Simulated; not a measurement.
# NiC3H10O, BLYP: a self-consistent calculation at fixed positions

Program: an electronic-structure code (development build), plane waves with its own PAW datasets. The system is an isolated atom, molecule or cluster in a periodic box.

## Input

Lengths are in Å, energies in eV and positions fractional. Keys for the starting density, mixing and convergence are left out.

```yaml
crystal:
  lattice:
    - [13.822655, 0.0, 0.0]
    - [0.0, 13.822655, 0.0]
    - [0.0, 0.0, 13.822655]
  atoms:
    - { symbol: Ni, position: [0.5, 0.5, 0.5] }
    - { symbol: C, position: [0.636363174, 0.5, 0.5] }
    - { symbol: H, position: [0.66238567, 0.5, 0.574438607] }
    - { symbol: H, position: [0.66238567, 0.435534275, 0.462780696] }
    - { symbol: H, position: [0.66238567, 0.564465725, 0.462780696] }
    - { symbol: C, position: [0.5, 0.636363174, 0.5] }
    - { symbol: H, position: [0.5, 0.66238567, 0.574438607] }
    - { symbol: H, position: [0.564465725, 0.66238567, 0.462780696] }
    - { symbol: H, position: [0.435534275, 0.66238567, 0.462780696] }
    - { symbol: C, position: [0.363636826, 0.5, 0.5] }
    - { symbol: H, position: [0.33761433, 0.5, 0.574438607] }
    - { symbol: H, position: [0.33761433, 0.564465725, 0.462780696] }
    - { symbol: H, position: [0.33761433, 0.435534275, 0.462780696] }
    - { symbol: O, position: [0.5, 0.361425149, 0.5] }
    - { symbol: H, position: [0.5, 0.331763699, 0.5636636] }
kpoints:
  mp_grid: { grid: [1, 1, 1], shift: [0.0, 0.0, 0.0] }
magnetization:
  spin_polarized: false
scf:
  occupations: { method: fermi_dirac }
  lower_state_search: "off"
hamiltonian:
  pseudopotentials: { kind: paw }
  xc: blyp
basis:
  ecutwfc: 420
```

## Result

- Free energy: -7329.1054 eV per cell, -488.6070 eV per atom (its zero depends on the PAW datasets)
- Energy extrapolated to zero smearing: -7328.9371 eV per cell
- Valence electrons: 46
- k-points at the start of the run: 1
- Spin: not polarised

Electrons near each atom are the smooth valence density's integral over a sphere (radii in Å: Ni 1.38, C 1.06, H 0.66, O 0.95). The spheres may overlap, only waves up to 11 Å⁻¹ are summed, and the values aren't ionic charges.

| Atom | Electrons |
|---|---|
| Ni 1 | 18.32 |
| C 2 | 4.40 |
| H 3 | 0.87 |
| H 4 | 0.87 |
| H 5 | 0.88 |
| C 6 | 4.44 |
| H 7 | 0.87 |
| H 8 | 0.88 |
| H 9 | 0.88 |
| C 10 | 4.40 |
| H 11 | 0.87 |
| H 12 | 0.88 |
| H 13 | 0.87 |
| O 14 | 5.70 |
| H 15 | 1.04 |

Long-wave Fourier components of the smooth valence density, as its integral over the cell times exp(-iG·r), in electrons:

| h k l | d, Å | Re | Im |
|---|---|---|---|
| 0 0 1 | 13.823 | -44.6 | 0.24 |
| 0 1 0 | 13.823 | -39.4 | 0.07 |
| 1 0 0 | 13.823 | -39.5 | 0.00 |
| 0 1 1 | 9.774 | 38.5 | -0.14 |
| 0 1 -1 | 9.774 | 38.0 | 0.23 |
| 1 0 1 | 9.774 | 38.4 | -0.28 |
| 1 0 -1 | 9.774 | 38.4 | 0.28 |
| 1 1 0 | 9.774 | 33.4 | 0.10 |
| 1 -1 0 | 9.774 | 33.4 | -0.10 |
| 1 1 1 | 7.981 | -32.7 | -0.02 |
| 1 1 -1 | 7.981 | -32.3 | -0.38 |
| 1 -1 1 | 7.981 | -32.3 | 0.38 |
| 1 -1 -1 | 7.981 | -32.7 | 0.02 |
| 0 0 2 | 6.911 | 40.8 | -0.24 |

This state isn't known to be the ground state.
